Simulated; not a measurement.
# Ti2O4, HSE06: a self-consistent calculation at fixed positions

Program: an electronic-structure code (development build), plane waves with its own PAW datasets. The cell is strained, with displaced atoms. It was generated, and needn't be a real material.

## Input

Lengths are in Å, energies in eV and positions fractional. Keys for the starting density, mixing and convergence are left out.

```yaml
crystal:
  lattice:
    - [-1.89545204, 1.89565716, 4.76958972]
    - [1.896528, -1.89604846, 4.77017292]
    - [1.8960899, 1.89668631, -4.76974525]
  atoms:
    - { symbol: Ti, position: [0.99982327, 0.99074652, 0.99435919], spin: 1.0 }
    - { symbol: Ti, position: [0.75665963, 0.24318019, 0.50190933], spin: 1.0 }
    - { symbol: O, position: [0.1857861, 0.19469165, 0.0219406], spin: 0.0 }
    - { symbol: O, position: [0.91019054, 0.41734976, 0.48030802], spin: 0.0 }
    - { symbol: O, position: [0.57716423, 0.0604032, 0.49774774], spin: 0.0 }
    - { symbol: O, position: [0.82467242, 0.82824116, 0.00935423], spin: 0.0 }
kpoints:
  mp_grid: { grid: [3, 3, 4], shift: [0, 0, 0] }
magnetization:
  spin_polarized: true
scf:
  occupations: { method: fermi_dirac }
hamiltonian:
  pseudopotentials: { kind: paw }
  xc: hse06
basis:
  ecutwfc: 420
```

## Result

The hybrid ran on the mesh above. Its free energy and density were then corrected to a 5×5×7 mesh, by adding the change that a PBE run showed between the two meshes.

- Free energy: -7271.8624 eV per cell, -1211.9771 eV per atom (its zero depends on the PAW datasets)
- Valence electrons: 48
- k-points at the start of the run: 19
- Spin: collinear, with every site's spin moment under 0.01 μB

Electrons near each atom are the smooth valence density's integral over a sphere (radii in Å: Ti 1.40, O 0.95). The spheres may overlap, only waves up to 11 Å⁻¹ are summed, and the values aren't ionic charges.

| Atom | Electrons |
|---|---|
| Ti 1 | 12.80 |
| Ti 2 | 12.98 |
| O 3 | 5.92 |
| O 4 | 5.97 |
| O 5 | 5.94 |
| O 6 | 5.96 |

Long-wave Fourier components of the smooth valence density, as its integral over the cell times exp(-iG·r), in electrons:

| h k l | d, Å | Re | Im |
|---|---|---|---|
| 1 1 -1 | 4.770 | -0.22 | 0.41 |
| 0 1 0 | 3.525 | 12.6 | -12.1 |
| 0 1 -1 | 3.524 | 11.9 | 12.0 |
| 1 0 -1 | 3.524 | 12.1 | -12.4 |
| 1 0 0 | 3.524 | 12.3 | 12.8 |
| 0 0 1 | 2.682 | -0.02 | -1.11 |
| 1 -1 0 | 2.681 | 0.03 | 0.77 |
| 1 2 -1 | 2.437 | -1.12 | -0.60 |
| 1 2 -2 | 2.437 | -1.62 | 1.76 |
| 2 1 -1 | 2.437 | -2.44 | 2.24 |
| 2 1 -2 | 2.437 | -1.52 | -2.26 |
| 2 2 -2 | 2.385 | 7.78 | 0.28 |
| 1 1 0 | 2.338 | 2.45 | 0.40 |
| 1 1 -2 | 2.338 | 2.23 | -0.20 |

This state isn't known to be the ground state. A hybrid can settle in a wrong state on a partly filled d or f shell, so these values are doubtful.
